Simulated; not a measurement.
# Ca2Mo2O8, PBE: a self-consistent calculation at fixed positions

Program: an electronic-structure code (development build), plane waves with its own PAW datasets. The cell is strained, with displaced atoms. It was generated, and needn't be a real material.

## Input

Lengths are in Å, energies in eV and positions fractional. Keys for the starting density, mixing and convergence are left out.

```yaml
crystal:
  lattice:
    - [-2.61746286, 5.41383985, 2.58790501]
    - [2.51857781, -5.40365725, 2.55476876]
    - [2.59122194, 5.39138957, -2.56687582]
  atoms:
    - { symbol: Ca, position: [0.59440301, 0.24031314, 0.86665289] }
    - { symbol: Ca, position: [0.36599135, 0.71623704, 0.12814031] }
    - { symbol: Mo, position: [0.12339534, 0.22976023, 0.36004027] }
    - { symbol: Mo, position: [0.88246354, 0.75321558, 0.62852198] }
    - { symbol: O, position: [0.16617023, 0.07074623, 0.83802363] }
    - { symbol: O, position: [0.7849422, 0.42070127, 0.5576472] }
    - { symbol: O, position: [0.83121569, 0.91139388, 0.13861953] }
    - { symbol: O, position: [0.25312653, 0.63662749, 0.45632679] }
    - { symbol: O, position: [0.02459199, 0.35404158, 0.75173714] }
    - { symbol: O, position: [0.41914379, 0.15522445, 0.19498919] }
    - { symbol: O, position: [0.93266429, 0.67545301, 0.30633717] }
    - { symbol: O, position: [0.58855788, 0.79563571, 0.77552535] }
kpoints:
  mp_grid: { grid: [4, 5, 4], shift: [0.0, 0.5, 0.5] }
magnetization:
  spin_polarized: false
scf:
  occupations: { method: fermi_dirac }
  lower_state_search: "off"
hamiltonian:
  pseudopotentials: { kind: paw }
  xc: pbe
basis:
  ecutwfc: 420
```

## Result

- Free energy: -18086.8346 eV per cell, -1507.2362 eV per atom (its zero depends on the PAW datasets)
- Energy extrapolated to zero smearing: -18086.8345 eV per cell
- Valence electrons: 96
- k-points at the start of the run: 40
- Spin: not polarised

Electrons near each atom are the smooth valence density's integral over a sphere (radii in Å: Ca 1.40, Mo 1.40, O 0.95). The spheres may overlap, only waves up to 11 Å⁻¹ are summed, and the values aren't ionic charges.

| Atom | Electrons |
|---|---|
| Ca 1 | 8.68 |
| Ca 2 | 8.62 |
| Mo 3 | 14.21 |
| Mo 4 | 16.59 |
| O 5 | 6.26 |
| O 6 | 6.26 |
| O 7 | 6.04 |
| O 8 | 5.82 |
| O 9 | 5.61 |
| O 10 | 5.62 |
| O 11 | 5.83 |
| O 12 | 5.69 |

Long-wave Fourier components of the smooth valence density, as its integral over the cell times exp(-iG·r), in electrons:

| h k l | d, Å | Re | Im |
|---|---|---|---|
| 1 -1 1 | 5.402 | 2.38 | 0.90 |
| 1 0 0 | 4.650 | 11.2 | -0.15 |
| 0 1 -1 | 4.636 | 12.7 | -2.13 |
| 1 -1 0 | 4.627 | 5.90 | -2.67 |
| 0 0 1 | 4.610 | -6.60 | 1.31 |
| 1 0 -1 | 3.664 | -3.30 | -1.78 |
| 0 1 0 | 3.586 | 0.31 | 3.04 |
| 2 -1 0 | 3.041 | 26.7 | 0.60 |
| 0 1 -2 | 3.024 | -27.7 | 1.81 |
| 1 -2 1 | 2.988 | 29.5 | -3.35 |
| 1 0 1 | 2.987 | -26.2 | -1.10 |
| 2 -1 1 | 2.955 | -3.55 | -0.38 |
| 2 -2 1 | 2.950 | 8.21 | 1.23 |
| 1 -2 2 | 2.945 | -5.24 | 2.28 |

This state isn't known to be the ground state.
